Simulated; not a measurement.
# Hf2Te2Ge2, a composed functional: a self-consistent calculation at fixed positions

Program: an electronic-structure code (development build), plane waves with its own PAW datasets. The cell is strained, with displaced atoms. It was generated, and needn't be a real material.

## Input

Lengths are in Å, energies in eV and positions fractional. Keys for the starting density, mixing and convergence are left out.

```yaml
crystal:
  lattice:
    - [3.895772, -0.06019, 0.131321]
    - [-0.06019, 3.963699, 0.051016]
    - [0.288431, 0.11205, 8.822608]
  atoms:
    - { symbol: Hf, position: [0.03291, 0.509326, 0.291028] }
    - { symbol: Hf, position: [0.538227, 0.910917, 0.781867] }
    - { symbol: Te, position: [0.013604, 0.444735, 0.628559] }
    - { symbol: Te, position: [0.53278, 0.945133, 0.400204] }
    - { symbol: Ge, position: [0.957239, 0.96224, 0.0051] }
    - { symbol: Ge, position: [0.445916, 0.454321, 0.003708] }
kpoints:
  mp_grid: { grid: [3, 3, 1], shift: [0, 0, 0] }
magnetization:
  spin_polarized: false
scf:
  occupations: { method: fermi_dirac }
hamiltonian:
  pseudopotentials: { kind: paw }
  xc:
    exchange: hjs_pbesol
    correlation: pbesol
    exx: { coeff: 0.283, omega: 0.26 }
basis:
  ecutwfc: 420
```

## Result

The hybrid ran on the mesh above. Its free energy and density were then corrected to a 5×5×2 mesh, by adding the change that a PBEsol run showed between the two meshes.

- Free energy: -53668.7320 eV per cell, -8944.7887 eV per atom (its zero depends on the PAW datasets)
- Valence electrons: 112
- k-points at the start of the run: 5
- Spin: not polarised

Electrons near each atom are the smooth valence density's integral over a sphere (radii in Å: Hf 1.40, Te 1.40, Ge 1.40). The spheres may overlap, only waves up to 11 Å⁻¹ are summed, and the values aren't ionic charges.

| Atom | Electrons |
|---|---|
| Hf 1 | 23.80 |
| Hf 2 | 23.87 |
| Te 3 | 14.24 |
| Te 4 | 14.29 |
| Ge 5 | 12.94 |
| Ge 6 | 12.96 |

Long-wave Fourier components of the smooth valence density, as its integral over the cell times exp(-iG·r), in electrons:

| h k l | d, Å | Re | Im |
|---|---|---|---|
| 0 0 1 | 8.806 | 2.90 | 1.62 |
| 0 0 2 | 4.403 | -11.3 | 16.7 |
| 0 1 0 | 3.961 | -2.86 | 11.4 |
| 1 0 0 | 3.888 | 0.53 | 1.28 |
| 0 1 1 | 3.650 | 3.04 | 22.0 |
| 1 0 1 | 3.648 | -13.7 | -22.7 |
| 0 1 -1 | 3.576 | 11.1 | -20.2 |
| 1 0 -1 | 3.472 | -0.83 | 22.2 |
| 1 0 2 | 3.016 | -4.92 | -17.3 |
| 0 1 2 | 2.985 | -5.53 | 5.56 |
| 0 0 3 | 2.935 | 30.8 | -6.07 |
| 0 1 -2 | 2.906 | 14.8 | -22.4 |
| 1 0 -2 | 2.822 | 0.18 | 14.9 |
| 1 -1 0 | 2.820 | -24.9 | 23.6 |

This state isn't known to be the ground state.
